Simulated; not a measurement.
# Sr2C2O6, r2SCAN: a self-consistent calculation at fixed positions

Program: an electronic-structure code (development build), plane waves with its own PAW datasets. The cell is a known structure type with other elements put in, at an estimated volume, with no exact symmetry. It was generated, and needn't be a real material.

## Input

Lengths are in Å, energies in eV and positions fractional. Keys for the starting density, mixing and convergence are left out.

```yaml
crystal:
  lattice:
    - [5.87078319, 0.00296461, 0.00726201]
    - [0.00247018, 4.7720059, 0.04985117]
    - [-1.18697206, 0.03810237, 3.82155601]
  atoms:
    - { symbol: Sr, position: [0.708902, 0.228511, 0.376909] }
    - { symbol: Sr, position: [0.339657, 0.74819, 0.710117] }
    - { symbol: C, position: [0.171369, 0.240073, 0.064249] }
    - { symbol: C, position: [0.8241, 0.738451, 0.922825] }
    - { symbol: O, position: [0.107688, 0.271136, 0.670481] }
    - { symbol: O, position: [0.901992, 0.72904, 0.312074] }
    - { symbol: O, position: [0.340255, 0.476144, 0.16583] }
    - { symbol: O, position: [0.689316, 0.988125, 0.830012] }
    - { symbol: O, position: [0.683008, 0.504914, 0.801994] }
    - { symbol: O, position: [0.295937, 0.032203, 0.155569] }
kpoints:
  mp_grid: { grid: [3, 4, 5], shift: [0.0, 0.5, 0.0] }
magnetization:
  spin_polarized: false
scf:
  occupations: { method: fermi_dirac }
  lower_state_search: "off"
hamiltonian:
  pseudopotentials: { kind: paw }
  xc: r2scan
basis:
  ecutwfc: 500
```

## Result

- Free energy: -11023.3729 eV per cell, -1102.3373 eV per atom (its zero depends on the PAW datasets)
- Energy extrapolated to zero smearing: -11023.3689 eV per cell
- Valence electrons: 64
- k-points at the start of the run: 30
- Spin: not polarised

Electrons near each atom are the smooth valence density's integral over a sphere (radii in Å: Sr 1.40, C 1.06, O 0.95). The spheres may overlap, only waves up to 11 Å⁻¹ are summed, and the values aren't ionic charges.

| Atom | Electrons |
|---|---|
| Sr 1 | 8.43 |
| Sr 2 | 8.38 |
| C 3 | 5.04 |
| C 4 | 4.59 |
| O 5 | 5.73 |
| O 6 | 5.71 |
| O 7 | 5.83 |
| O 8 | 5.92 |
| O 9 | 5.90 |
| O 10 | 6.12 |

Long-wave Fourier components of the smooth valence density, as the integral over the cell of the density times exp(-iG·r), in electrons:

| h k l | d, Å | Re | Im |
|---|---|---|---|
| 1 0 0 | 5.609 | -3.11 | 0.89 |
| 0 1 0 | 4.771 | -0.75 | -1.29 |
| 0 0 1 | 3.822 | 3.68 | 2.19 |
| 1 0 -1 | 3.710 | 0.40 | -1.24 |
| 1 1 0 | 3.647 | -1.47 | -0.87 |
| 1 -1 0 | 3.622 | 1.99 | 1.20 |
| 0 1 1 | 3.014 | -2.28 | 1.24 |
| 0 1 -1 | 2.954 | 4.07 | 2.55 |
| 1 -1 -1 | 2.951 | 16.5 | 1.20 |
| 1 1 -1 | 2.907 | -14.2 | -0.81 |
| 2 0 0 | 2.804 | -16.9 | 1.62 |
| 1 0 1 | 2.797 | -7.25 | -4.48 |
| 2 0 -1 | 2.668 | -16.7 | 2.31 |
| 1 1 1 | 2.433 | 4.14 | 0.35 |

This state isn't known to be the ground state.
